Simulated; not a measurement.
# IrO6Ba2Sr, a composed functional +U: a self-consistent calculation at fixed positions

Program: an electronic-structure code (development build), plane waves with its own PAW datasets. The cell is strained, with displaced atoms. It was generated, and needn't be a real material.

## Input

Lengths are in Å, energies in eV and positions fractional. Keys for the starting density, mixing and convergence are left out.

```yaml
crystal:
  lattice:
    - [6.338804, 0.022318, 0.009009]
    - [3.142721, 5.384197, -0.017138]
    - [3.13711, 1.764242, 5.05186]
  atoms:
    - { symbol: Ir, position: [0.529667, 0.46734, 0.490372] }
    - { symbol: O, position: [0.685347, 0.753614, 0.314168] }
    - { symbol: O, position: [0.280481, 0.739876, 0.741146] }
    - { symbol: O, position: [0.735397, 0.28653, 0.707853] }
    - { symbol: O, position: [0.266118, 0.320179, 0.663863] }
    - { symbol: O, position: [0.328381, 0.709187, 0.274511] }
    - { symbol: O, position: [0.737743, 0.256213, 0.28911] }
    - { symbol: Ba, position: [0.208255, 0.257471, 0.315596] }
    - { symbol: Ba, position: [0.742798, 0.758959, 0.73715] }
    - { symbol: Sr, position: [0.009464, 0.991979, 0.028377] }
kpoints:
  mp_grid: { grid: [4, 4, 4], shift: [0.0, 0.0, 0.0] }
magnetization:
  spin_polarized: false
scf:
  occupations: { method: tetrahedron }
  lower_state_search: "off"
hamiltonian:
  pseudopotentials: { kind: paw }
  xc: { exchange: { slater: 0.4, pbe: 0.6 }, correlation: lyp }
  hubbard:
    projectors: all-electron-ortho-atomic
    sites: [{ species: Ir, l: d, u_eff: 3.83 }]
basis:
  ecutwfc: 420
```

## Result

- Free energy: -30326.0121 eV per cell, -3032.6012 eV per atom (its zero depends on the PAW datasets)
- Valence electrons: 83
- k-points at the start of the run: 36
- Spin: not polarised

Electrons near each atom are the smooth valence density's integral over a sphere (radii in Å: Ir 1.40, O 0.95, Ba 1.40, Sr 1.40). The spheres may overlap, only waves up to 11 Å⁻¹ are summed, and the values aren't ionic charges.

| Atom | Electrons |
|---|---|
| Ir 1 | 17.03 |
| O 2 | 5.57 |
| O 3 | 5.53 |
| O 4 | 5.64 |
| O 5 | 5.66 |
| O 6 | 5.67 |
| O 7 | 5.75 |
| Ba 8 | 7.33 |
| Ba 9 | 7.30 |
| Sr 10 | 8.20 |

Eigenvalues of the Hubbard occupation matrices (for one spin):

- Ir 1 5d: 0.50 0.51 0.61 0.79 0.97

Long-wave Fourier components of the smooth valence density, as its integral over the cell times exp(-iG·r), in electrons:

| h k l | d, Å | Re | Im |
|---|---|---|---|
| 1 0 0 | 5.135 | -12.1 | 2.47 |
| 1 1 1 | 5.120 | -8.08 | -1.86 |
| 0 1 0 | 5.083 | -11.4 | -1.74 |
| 0 0 1 | 5.054 | -18.4 | -1.81 |
| 1 1 0 | 4.447 | 19.7 | -2.71 |
| 1 0 1 | 4.439 | 19.3 | -1.00 |
| 0 1 1 | 4.360 | 18.2 | 4.78 |
| 2 1 1 | 3.169 | 15.0 | -2.15 |
| 1 -1 0 | 3.120 | 13.0 | 2.95 |
| 1 2 1 | 3.116 | 12.9 | 3.58 |
| 0 1 -1 | 3.114 | 15.6 | 6.89 |
| 1 0 -1 | 3.110 | 14.0 | -2.96 |
| 1 1 2 | 3.101 | 12.0 | 1.33 |
| 2 0 1 | 2.690 | 0.17 | -0.37 |

This state isn't known to be the ground state.
